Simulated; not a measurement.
# Ca2H2Br2, CAM-B3LYP: a self-consistent calculation at fixed positions

Program: an electronic-structure code (development build), plane waves with its own PAW datasets. The cell is strained, with displaced atoms. It was generated, and needn't be a real material.

## Input

Lengths are in Å, energies in eV and positions fractional. Keys for the starting density, mixing and convergence are left out.

```yaml
crystal:
  lattice:
    - [3.776005, -0.021183, -0.011962]
    - [-0.021183, 3.84569, -0.026603]
    - [-0.024529, -0.054551, 7.846147]
  atoms:
    - { symbol: Ca, position: [0.971306, 0.50495, 0.132255] }
    - { symbol: Ca, position: [0.495599, 0.976418, 0.840654] }
    - { symbol: H, position: [0.997972, 0.999722, 0.994248] }
    - { symbol: H, position: [0.53694, 0.501976, 0.982542] }
    - { symbol: Br, position: [0.025413, 0.473123, 0.660857] }
    - { symbol: Br, position: [0.502572, 0.997695, 0.329076] }
kpoints:
  mp_grid: { grid: [3, 3, 2], shift: [0, 0, 0] }
magnetization:
  spin_polarized: false
scf:
  occupations: { method: gaussian, width: 0.0169 }
hamiltonian:
  pseudopotentials: { kind: paw }
  xc: cam_b3lyp
basis:
  ecutwfc: 420
```

## Result

The hybrid ran on the mesh above. Its free energy and density were then corrected to a 5×5×3 mesh, by adding the change that a BLYP run showed between the two meshes.

- Free energy: -9281.2343 eV per cell, -1546.8724 eV per atom (its zero depends on the PAW datasets)
- Valence electrons: 36
- k-points at the start of the run: 10
- Spin: not polarised

Electrons near each atom are the smooth valence density's integral over a sphere (radii in Å: Ca 1.40, H 0.66, Br 1.40). The spheres may overlap, only waves up to 11 Å⁻¹ are summed, and the values aren't ionic charges.

| Atom | Electrons |
|---|---|
| Ca 1 | 8.44 |
| Ca 2 | 8.43 |
| H 3 | 0.72 |
| H 4 | 0.73 |
| Br 5 | 6.16 |
| Br 6 | 6.14 |

Long-wave Fourier components of the smooth valence density, as its integral over the cell times exp(-iG·r), in electrons:

| h k l | d, Å | Re | Im |
|---|---|---|---|
| 0 0 1 | 7.846 | 6.46 | 0.85 |
| 0 0 2 | 3.923 | -5.74 | -0.55 |
| 0 1 0 | 3.845 | -0.01 | 0.57 |
| 1 0 0 | 3.776 | -0.13 | 0.65 |
| 0 1 -1 | 3.472 | -0.65 | -2.39 |
| 0 1 1 | 3.434 | -0.74 | 4.30 |
| 1 0 -1 | 3.411 | -0.88 | 4.65 |
| 1 0 1 | 3.394 | 2.10 | -2.36 |
| 0 1 -2 | 2.765 | -1.02 | -14.2 |
| 1 0 -2 | 2.729 | 1.37 | 14.3 |
| 0 1 2 | 2.727 | -2.85 | 13.6 |
| 1 0 2 | 2.712 | 2.63 | -13.5 |
| 1 -1 0 | 2.709 | -13.0 | 0.20 |
| 1 1 0 | 2.679 | -12.9 | -1.82 |

This state isn't known to be the ground state.
